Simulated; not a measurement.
# Lu4S8Mg2, PBE: a self-consistent calculation at fixed positions

Program: an electronic-structure code (development build), plane waves with its own PAW datasets. The cell is disordered. It was generated, and needn't be a real material.

## Input

Lengths are in Å, energies in eV and positions fractional. Keys for the starting density, mixing and convergence are left out.

```yaml
crystal:
  lattice:
    - [7.620061, 1.129895, -0.104113]
    - [-0.171344, 7.551465, 0.36813]
    - [-0.63876, -1.401092, 6.378866]
  atoms:
    - { symbol: Lu, position: [0.516898, 0.256749, 0.4527] }
    - { symbol: Lu, position: [0.989931, 0.299016, 0.574265] }
    - { symbol: Lu, position: [0.785507, 0.268685, 0.035816] }
    - { symbol: Lu, position: [0.000969, 0.72572, 0.293584] }
    - { symbol: S, position: [0.32738, 0.714579, 0.066857] }
    - { symbol: S, position: [0.039943, 0.948551, 0.839927] }
    - { symbol: S, position: [0.729368, 0.94698, 0.659699] }
    - { symbol: S, position: [0.366807, 0.2898, 0.871588] }
    - { symbol: S, position: [0.881936, 0.669672, 0.815465] }
    - { symbol: S, position: [0.271805, 0.649073, 0.672347] }
    - { symbol: S, position: [0.26691, 0.969868, 0.594702] }
    - { symbol: S, position: [0.294964, 0.059051, 0.082519] }
    - { symbol: Mg, position: [0.624268, 0.876856, 0.028712] }
    - { symbol: Mg, position: [0.600256, 0.660505, 0.383905] }
kpoints:
  mp_grid: { grid: [3, 3, 3], shift: [0.5, 0.0, 0.0] }
magnetization:
  spin_polarized: false
scf:
  occupations: { method: fermi_dirac }
  lower_state_search: "off"
hamiltonian:
  pseudopotentials: { kind: paw }
  xc: pbe
basis:
  ecutwfc: 420
```

## Result

- Free energy: -69994.3829 eV per cell, -4999.5988 eV per atom (its zero depends on the PAW datasets)
- Energy extrapolated to zero smearing: -69994.2141 eV per cell
- Valence electrons: 168
- k-points at the start of the run: 14
- Spin: not polarised

Electrons near each atom are the smooth valence density's integral over a sphere (radii in Å: Lu 1.40, S 1.32, Mg 1.40). The spheres may overlap, only waves up to 11 Å⁻¹ are summed, and the values aren't ionic charges.

| Atom | Electrons |
|---|---|
| Lu 1 | 22.58 |
| Lu 2 | 22.57 |
| Lu 3 | 22.59 |
| Lu 4 | 22.54 |
| S 5 | 5.13 |
| S 6 | 5.14 |
| S 7 | 5.21 |
| S 8 | 5.06 |
| S 9 | 5.18 |
| S 10 | 5.06 |
| S 11 | 5.11 |
| S 12 | 5.11 |
| Mg 13 | 8.78 |
| Mg 14 | 8.74 |

Long-wave Fourier components of the smooth valence density, as its integral over the cell times exp(-iG·r), in electrons:

| h k l | d, Å | Re | Im |
|---|---|---|---|
| 1 0 0 | 7.587 | 13.8 | 21.6 |
| 0 1 0 | 7.421 | -0.66 | -19.5 |
| 0 0 1 | 6.424 | -15.7 | -11.3 |
| 1 1 0 | 5.601 | 7.70 | 8.62 |
| 0 1 -1 | 5.260 | -5.65 | 5.60 |
| 1 0 -1 | 5.231 | -9.72 | 8.69 |
| 1 -1 0 | 5.052 | -23.7 | -15.6 |
| 1 1 -1 | 4.724 | -5.69 | -4.63 |
| 1 0 1 | 4.630 | 7.24 | 17.5 |
| 0 1 1 | 4.534 | 30.9 | 16.4 |
| 1 -1 1 | 4.009 | -38.9 | 14.5 |
| 1 -1 -1 | 3.934 | 14.3 | 6.21 |
| 1 1 1 | 3.852 | 30.3 | -10.1 |
| 2 0 0 | 3.793 | 29.4 | 2.49 |

This state isn't known to be the ground state.
